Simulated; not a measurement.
# RbLaS2, PBE: a self-consistent calculation at fixed positions

Program: an electronic-structure code (development build), plane waves with its own PAW datasets. The cell is a known structure type with other elements put in, at an estimated volume. It was generated, and needn't be a real material.

## Input

Lengths are in Å, energies in eV and positions fractional. Keys for the starting density, mixing and convergence are left out.

```yaml
crystal:
  lattice:
    - [4.367355, 0.0, 0.0]
    - [-2.183678, 3.782245, 0.0]
    - [-2.183678, 1.260745, 7.225058]
  atoms:
    - { symbol: Rb, position: [0.0, 0.0, 0.0] }
    - { symbol: La, position: [0.5, 0.5, 0.5] }
    - { symbol: S, position: [0.24472, 0.75528, 0.73416] }
    - { symbol: S, position: [0.75528, 0.24472, 0.26584] }
kpoints:
  mp_grid: { grid: [5, 5, 3], shift: [0.0, 0.0, 0.0] }
magnetization:
  spin_polarized: false
scf:
  occupations: { method: fermi_dirac }
  lower_state_search: "off"
hamiltonian:
  pseudopotentials: { kind: paw }
  xc: pbe
basis:
  ecutwfc: 420
```

## Result

- Free energy: -11328.7486 eV per cell, -2832.1872 eV per atom (its zero depends on the PAW datasets)
- Energy extrapolated to zero smearing: -11328.7486 eV per cell
- Valence electrons: 32
- k-points at the start of the run: 24
- Spin: not polarised

Electrons near each atom are the smooth valence density's integral over a sphere (radii in Å: Rb 1.40, La 1.40, S 1.32). The spheres may overlap, only waves up to 11 Å⁻¹ are summed, and the values aren't ionic charges.

| Atom | Electrons |
|---|---|
| Rb 1 | 7.52 |
| La 2 | 8.07 |
| S 3 | 5.31 |
| S 4 | 5.31 |

Long-wave Fourier components of the smooth valence density, as its integral over the cell times exp(-iG·r), in electrons:

| h k l | d, Å | Re | Im |
|---|---|---|---|
| 0 0 1 | 7.225 | -2.28 | 0.00 |
| 1 0 0 | 3.726 | 0.18 | 0.00 |
| 0 1 0 | 3.726 | 0.18 | 0.00 |
| 1 -1 -1 | 3.726 | 0.18 | 0.00 |
| 0 0 2 | 3.612 | 3.46 | 0.00 |
| 1 0 -1 | 3.571 | 3.24 | 0.00 |
| 0 1 1 | 3.571 | 3.24 | 0.00 |
| 1 -1 0 | 3.571 | 3.24 | 0.00 |
| 0 1 -1 | 3.102 | 14.3 | 0.00 |
| 1 0 1 | 3.102 | 14.3 | 0.00 |
| 1 -1 -2 | 3.102 | 14.3 | 0.00 |
| 0 1 2 | 2.850 | 1.10 | 0.00 |
| 1 0 -2 | 2.850 | 1.10 | 0.00 |
| 1 -1 1 | 2.850 | 1.10 | 0.00 |

This state isn't known to be the ground state.
